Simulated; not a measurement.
# S4Be4Dy2, a composed functional: a self-consistent calculation at fixed positions

Program: an electronic-structure code (development build), plane waves with its own PAW datasets. The cell is a known structure type with other elements put in, at an estimated volume. It was generated, and needn't be a real material.

## Input

Lengths are in Å, energies in eV and positions fractional. Keys for the starting density, mixing and convergence are left out.

```yaml
crystal:
  lattice:
    - [-3.110946, 3.110946, 3.848309]
    - [3.110946, -3.110946, 3.848309]
    - [3.110946, 3.110946, -3.848309]
  atoms:
    - { symbol: S, position: [0.3312, 0.8312, 0.1624] }
    - { symbol: S, position: [0.8312, 0.6688, 0.5] }
    - { symbol: S, position: [0.6688, 0.1688, 0.8376] }
    - { symbol: S, position: [0.1688, 0.3312, 0.5] }
    - { symbol: Be, position: [0.8794, 0.3794, 0.2588] }
    - { symbol: Be, position: [0.3794, 0.1206, 0.5] }
    - { symbol: Be, position: [0.1206, 0.6206, 0.7412] }
    - { symbol: Be, position: [0.6206, 0.8794, 0.5] }
    - { symbol: Dy, position: [0.25, 0.25, 0.0] }
    - { symbol: Dy, position: [0.75, 0.75, 0.0] }
kpoints:
  mp_grid: { grid: [4, 4, 4], shift: [0.0, 0.0, 0.0] }
magnetization:
  spin_polarized: false
scf:
  occupations: { method: fermi_dirac }
  lower_state_search: "off"
hamiltonian:
  pseudopotentials: { kind: paw }
  xc: { exchange: rpbe, correlation: pbe }
basis:
  ecutwfc: 420
```

## Result

- Free energy: -25225.5242 eV per cell, -2522.5524 eV per atom (its zero depends on the PAW datasets)
- Energy extrapolated to zero smearing: -25224.8331 eV per cell
- Valence electrons: 72
- k-points at the start of the run: 13
- Spin: not polarised

Electrons near each atom are the smooth valence density's integral over a sphere (radii in Å: S 1.32, Be 1.31, Dy 1.40). The spheres may overlap, only waves up to 11 Å⁻¹ are summed, and the values aren't ionic charges.

| Atom | Electrons |
|---|---|
| S 1 | 5.92 |
| S 2 | 5.92 |
| S 3 | 5.92 |
| S 4 | 5.92 |
| Be 5 | 3.53 |
| Be 6 | 3.53 |
| Be 7 | 3.53 |
| Be 8 | 3.53 |
| Dy 9 | 18.01 |
| Dy 10 | 18.01 |

Long-wave Fourier components of the smooth valence density, as its integral over the cell times exp(-iG·r), in electrons:

| h k l | d, Å | Re | Im |
|---|---|---|---|
| 0 0 1 | 4.399 | 25.0 | 0.00 |
| 1 -1 0 | 4.399 | 25.0 | 0.00 |
| 1 1 -1 | 3.848 | -11.2 | 0.00 |
| 1 -1 1 | 3.111 | 20.5 | 0.00 |
| 1 -1 -1 | 3.111 | 20.5 | 0.00 |
| 0 2 -1 | 2.897 | -28.4 | 0.00 |
| 1 1 0 | 2.897 | -28.4 | 0.00 |
| 1 1 -2 | 2.897 | -28.4 | 0.00 |
| 2 0 -1 | 2.897 | -28.4 | 0.00 |
| 0 1 1 | 2.617 | 4.86 | 0.00 |
| 0 1 -2 | 2.617 | -4.86 | 0.00 |
| 1 0 1 | 2.617 | -4.86 | 0.00 |
| 1 0 -2 | 2.617 | 4.86 | 0.00 |
| 1 -2 0 | 2.617 | -4.86 | 0.00 |

This state isn't known to be the ground state.
